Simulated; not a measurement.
# Pr2O2I2, a composed functional: a self-consistent calculation at fixed positions

Program: an electronic-structure code (development build), plane waves with its own PAW datasets. The cell is a known structure type with other elements put in, at an estimated volume. It was generated, and needn't be a real material.

## Input

Lengths are in Å, energies in eV and positions fractional. Keys for the starting density, mixing and convergence are left out.

```yaml
crystal:
  lattice:
    - [3.9948583, 0.0, 0.0]
    - [0.0, 3.9948583, 0.0]
    - [0.0, 0.0, 9.19027604]
  atoms:
    - { symbol: Pr, position: [0.0, 0.5, 0.12] }
    - { symbol: Pr, position: [0.5, 0.0, 0.88] }
    - { symbol: O, position: [0.0, 0.0, 0.0] }
    - { symbol: O, position: [0.5, 0.5, 0.0] }
    - { symbol: I, position: [0.0, 0.5, 0.675] }
    - { symbol: I, position: [0.5, 0.0, 0.325] }
kpoints:
  mp_grid: { grid: [5, 5, 2], shift: [0.5, 0.5, 0.0] }
magnetization:
  spin_polarized: false
scf:
  occupations: { method: fermi_dirac }
  lower_state_search: "off"
hamiltonian:
  pseudopotentials: { kind: paw }
  xc: { exchange: { slater: 0.3, b88: 0.7 }, correlation: pbe }
basis:
  ecutwfc: 420
```

## Result

- Free energy: -29815.6378 eV per cell, -4969.2730 eV per atom (its zero depends on the PAW datasets)
- Energy extrapolated to zero smearing: -29815.1882 eV per cell
- Valence electrons: 72
- k-points at the start of the run: 12
- Spin: not polarised

Electrons near each atom are the smooth valence density's integral over a sphere (radii in Å: Pr 1.40, O 0.95, I 1.40). The spheres may overlap, only waves up to 11 Å⁻¹ are summed, and the values aren't ionic charges.

| Atom | Electrons |
|---|---|
| Pr 1 | 10.59 |
| Pr 2 | 10.59 |
| O 3 | 5.73 |
| O 4 | 5.73 |
| I 5 | 15.12 |
| I 6 | 15.12 |

Long-wave Fourier components of the smooth valence density, as its integral over the cell times exp(-iG·r), in electrons:

| h k l | d, Å | Re | Im |
|---|---|---|---|
| 0 0 1 | 9.190 | 14.2 | 0.00 |
| 0 0 2 | 4.595 | -3.78 | 0.00 |
| 0 1 1 | 3.664 | 0.00 | -11.3 |
| 0 1 -1 | 3.664 | 0.00 | 11.3 |
| 1 0 1 | 3.664 | 0.00 | 11.3 |
| 1 0 -1 | 3.664 | 0.00 | -11.3 |
| 0 0 3 | 3.063 | 22.0 | 0.00 |
| 0 1 2 | 3.015 | 0.00 | 27.8 |
| 0 1 -2 | 3.015 | 0.00 | -27.8 |
| 1 0 2 | 3.015 | 0.00 | -27.8 |
| 1 0 -2 | 3.015 | 0.00 | 27.8 |
| 1 1 0 | 2.825 | -20.7 | 0.00 |
| 1 -1 0 | 2.825 | -20.7 | 0.00 |
| 1 1 1 | 2.700 | 9.67 | 0.00 |

This state isn't known to be the ground state.
